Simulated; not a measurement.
# Bi8In8Au4, a composed functional: a self-consistent calculation at fixed positions

Program: an electronic-structure code (development build), plane waves with its own PAW datasets. The cell is disordered. It was generated, and needn't be a real material.

## Input

Lengths are in Å, energies in eV and positions fractional. Keys for the starting density, mixing and convergence are left out.

```yaml
crystal:
  lattice:
    - [7.52849, -2.431905, 0.426849]
    - [-0.379782, 9.379605, 0.976801]
    - [-0.019467, 0.079052, 8.032102]
  atoms:
    - { symbol: Bi, position: [0.91892, 0.230682, 0.178418] }
    - { symbol: Bi, position: [0.936451, 0.088593, 0.53628] }
    - { symbol: Bi, position: [0.988059, 0.900053, 0.243677] }
    - { symbol: Bi, position: [0.370431, 0.850645, 0.243402] }
    - { symbol: Bi, position: [0.200624, 0.149031, 0.940644] }
    - { symbol: Bi, position: [0.319103, 0.444572, 0.110215] }
    - { symbol: Bi, position: [0.409344, 0.371426, 0.592891] }
    - { symbol: Bi, position: [0.274935, 0.728602, 0.899448] }
    - { symbol: In, position: [0.032385, 0.566219, 0.245252] }
    - { symbol: In, position: [0.12037, 0.859499, 0.597954] }
    - { symbol: In, position: [0.620857, 0.728322, 0.454343] }
    - { symbol: In, position: [0.796899, 0.565394, 0.704462] }
    - { symbol: In, position: [0.827629, 0.919508, 0.897228] }
    - { symbol: In, position: [0.928953, 0.297868, 0.79871] }
    - { symbol: In, position: [0.525003, 0.977774, 0.622016] }
    - { symbol: In, position: [0.331267, 0.151624, 0.324942] }
    - { symbol: Au, position: [0.708893, 0.625292, 0.128231] }
    - { symbol: Au, position: [0.572802, 0.142195, 0.005771] }
    - { symbol: Au, position: [0.183682, 0.571211, 0.580978] }
    - { symbol: Au, position: [0.749659, 0.320233, 0.479823] }
kpoints:
  mp_grid: { grid: [3, 2, 3], shift: [0.5, 0.5, 0.0] }
magnetization:
  spin_polarized: false
scf:
  occupations: { method: fermi_dirac }
  lower_state_search: "off"
hamiltonian:
  pseudopotentials: { kind: paw }
  xc:
    exchange: { pbe: { weight: 1.0, kappa: 0.47, mu: 0.1558 } }
    correlation: lyp
basis:
  ecutwfc: 420
```

## Result

- Free energy: -194420.8151 eV per cell, -9721.0408 eV per atom (its zero depends on the PAW datasets)
- Energy extrapolated to zero smearing: -194420.6629 eV per cell
- Valence electrons: 300
- k-points at the start of the run: 9
- Spin: not polarised

Electrons near each atom are the smooth valence density's integral over a sphere (radii in Å: Bi 1.40, In 1.40, Au 1.40). The spheres may overlap, only waves up to 11 Å⁻¹ are summed, and the values aren't ionic charges.

| Atom | Electrons |
|---|---|
| Bi 1 | 12.89 |
| Bi 2 | 12.92 |
| Bi 3 | 12.92 |
| Bi 4 | 12.84 |
| Bi 5 | 12.87 |
| Bi 6 | 12.85 |
| Bi 7 | 12.79 |
| Bi 8 | 12.83 |
| In 9 | 11.46 |
| In 10 | 11.51 |
| In 11 | 11.43 |
| In 12 | 11.38 |
| In 13 | 11.41 |
| In 14 | 11.46 |
| In 15 | 11.41 |
| In 16 | 11.47 |
| Au 17 | 17.73 |
| Au 18 | 17.73 |
| Au 19 | 17.77 |
| Au 20 | 17.78 |

Long-wave Fourier components of the smooth valence density, as its integral over the cell times exp(-iG·r), in electrons:

| h k l | d, Å | Re | Im |
|---|---|---|---|
| 0 1 0 | 8.799 | 1.00 | -6.41 |
| 0 0 1 | 7.946 | -11.5 | -12.2 |
| 1 0 0 | 7.425 | 13.6 | 0.03 |
| 1 -1 0 | 6.990 | -13.0 | 0.61 |
| 0 1 1 | 6.349 | 16.8 | -4.95 |
| 1 0 1 | 5.696 | -5.63 | -0.04 |
| 0 1 -1 | 5.530 | 6.35 | -3.22 |
| 1 -1 -1 | 5.307 | 20.4 | 14.6 |
| 1 -1 1 | 5.191 | 3.14 | -9.10 |
| 1 0 -1 | 5.190 | -5.28 | -5.13 |
| 1 1 0 | 4.900 | 10.1 | -0.71 |
| 1 -2 0 | 4.535 | 0.92 | -8.94 |
| 1 1 1 | 4.455 | -28.7 | 9.27 |
| 0 2 0 | 4.399 | -9.60 | -17.2 |

This state isn't known to be the ground state.
